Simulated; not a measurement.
# BaMnO3, a composed functional: a self-consistent calculation at fixed positions

Program: an electronic-structure code (development build), plane waves with its own PAW datasets. The cell is a known structure type with other elements put in, at an estimated volume. It was generated, and needn't be a real material.

## Input

Lengths are in Å, energies in eV and positions fractional. Keys for the starting density, mixing and convergence are left out.

```yaml
crystal:
  lattice:
    - [3.95022549, 0.0, 0.0]
    - [0.01123653, 3.95020565, 0.0]
    - [0.01123653, 0.01120677, 3.95019573]
  atoms:
    - { symbol: Ba, position: [0.0, 0.0, 0.0] }
    - { symbol: Mn, position: [0.4845, 0.4845, 0.4845] }
    - { symbol: O, position: [0.5086, 0.5086, 0.0175] }
    - { symbol: O, position: [0.0175, 0.5086, 0.5086] }
    - { symbol: O, position: [0.5086, 0.0175, 0.5086] }
kpoints:
  mp_grid: { grid: [5, 5, 5], shift: [0.0, 0.0, 0.0] }
magnetization:
  spin_polarized: false
scf:
  occupations: { method: gaussian, width: 0.0106 }
  lower_state_search: "off"
hamiltonian:
  pseudopotentials: { kind: paw }
  xc: { exchange: b88, correlation: pbe }
basis:
  ecutwfc: 420
```

## Result

- Free energy: -11587.1526 eV per cell, -2317.4305 eV per atom (its zero depends on the PAW datasets)
- Energy extrapolated to zero smearing: -11587.1523 eV per cell
- Valence electrons: 43
- k-points at the start of the run: 19
- Spin: not polarised

Electrons near each atom are the smooth valence density's integral over a sphere (radii in Å: Ba 1.40, Mn 1.40, O 0.95). The spheres may overlap, only waves up to 11 Å⁻¹ are summed, and the values aren't ionic charges.

| Atom | Electrons |
|---|---|
| Ba 1 | 7.46 |
| Mn 2 | 15.48 |
| O 3 | 5.65 |
| O 4 | 5.65 |
| O 5 | 5.65 |

Long-wave Fourier components of the smooth valence density, as the integral over the cell of the density times exp(-iG·r), in electrons:

| h k l | d, Å | Re | Im |
|---|---|---|---|
| 1 0 0 | 3.950 | -11.6 | -1.16 |
| 0 0 1 | 3.950 | -11.6 | -1.16 |
| 0 1 0 | 3.950 | -11.6 | -1.16 |
| 0 1 1 | 2.797 | 8.41 | 2.87 |
| 1 0 1 | 2.797 | 8.41 | 2.87 |
| 1 1 0 | 2.797 | 8.41 | 2.87 |
| 1 0 -1 | 2.789 | 8.50 | 0.00 |
| 1 -1 0 | 2.789 | 8.50 | 0.00 |
| 0 1 -1 | 2.789 | 8.50 | 0.00 |
| 1 1 1 | 2.287 | 4.07 | -4.82 |
| 1 1 -1 | 2.279 | 3.92 | -1.62 |
| 1 -1 1 | 2.279 | 3.92 | -1.62 |
| 1 -1 -1 | 2.279 | 3.92 | 1.62 |
| 2 0 0 | 1.975 | 16.8 | 0.14 |

This state isn't known to be the ground state. Spin polarisation was switched off, and a magnetic state may lie much lower.
